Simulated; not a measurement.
# Ho2O2I2, r2SCAN +U: a self-consistent calculation at fixed positions

Program: an electronic-structure code (development build), plane waves with its own PAW datasets. The cell is a known structure type with other elements put in, at an estimated volume. It was generated, and needn't be a real material.

## Input

Lengths are in Å, energies in eV and positions fractional. Keys for the starting density, mixing and convergence are left out.

```yaml
crystal:
  lattice:
    - [4.068853, 0.0, 0.0]
    - [0.0, 4.068853, 0.0]
    - [0.0, 0.0, 8.960511]
  atoms:
    - { symbol: Ho, position: [0.0, 0.5, 0.135], spin: 4.0 }
    - { symbol: Ho, position: [0.5, 0.0, 0.865], spin: -4.0 }
    - { symbol: O, position: [0.0, 0.0, 0.0] }
    - { symbol: O, position: [0.5, 0.5, 0.0] }
    - { symbol: I, position: [0.0, 0.5, 0.66] }
    - { symbol: I, position: [0.5, 0.0, 0.34] }
kpoints:
  mp_grid: { grid: [5, 5, 2], shift: [0.0, 0.0, 0.5] }
magnetization:
  spin_polarized: true
scf:
  occupations: { method: fermi_dirac, width: 0.0595 }
hamiltonian:
  pseudopotentials: { kind: paw }
  xc: r2scan
  hubbard:
    sites: [{ species: Ho, l: f, u_eff: 5.79 }]
    projectors: all-electron-ortho-atomic
basis:
  ecutwfc: 500
```

## Result

- Free energy: -38868.4653 eV per cell, -6478.0775 eV per atom (its zero depends on the PAW datasets)
- Energy extrapolated to zero smearing: -38868.4653 eV per cell
- Valence electrons: 88
- k-points at the start of the run: 25 (the crystal's symmetry wasn't imposed)
- Spin: collinear
- Total spin moment of the cell: about 0.0 μB

Electrons near each atom are the smooth valence density's integral over a sphere (radii in Å: Ho 1.40, O 0.95, I 1.40). The spheres may overlap, only waves up to 11 Å⁻¹ are summed, and the values aren't ionic charges. The spin moments are the program's own, from other spheres that don't overlap.

| Atom | Electrons | Spin moment, μB |
|---|---|---|
| Ho 1 | 18.61 | 3.98 |
| Ho 2 | 18.61 | -3.98 |
| O 3 | 5.69 | 0.00 |
| O 4 | 5.69 | 0.00 |
| I 5 | 15.13 | 0.01 |
| I 6 | 15.13 | -0.01 |

Long-wave Fourier components of the smooth valence density, as its integral over the cell times exp(-iG·r), in electrons:

| h k l | d, Å | Re | Im |
|---|---|---|---|
| 0 0 1 | 8.960 | 20.6 | 0.00 |
| 0 0 2 | 4.480 | -4.37 | 0.00 |
| 0 1 1 | 3.705 | 0.00 | 2.48 |
| 0 1 -1 | 3.705 | 0.00 | -2.48 |
| 1 0 1 | 3.705 | 0.00 | -2.48 |
| 1 0 -1 | 3.705 | 0.00 | 2.48 |
| 0 1 2 | 3.012 | 0.00 | 45.0 |
| 0 1 -2 | 3.012 | 0.00 | -45.0 |
| 1 0 2 | 3.012 | 0.00 | -45.0 |
| 1 0 -2 | 3.012 | 0.00 | 45.0 |
| 0 0 3 | 2.987 | 7.01 | 0.00 |
| 1 1 0 | 2.877 | -36.4 | 0.00 |
| 1 -1 0 | 2.877 | -36.4 | 0.00 |
| 1 1 1 | 2.739 | 1.97 | 0.00 |

This state isn't known to be the ground state. An open f shell has many self-consistent states, and a run often ends in a higher one.
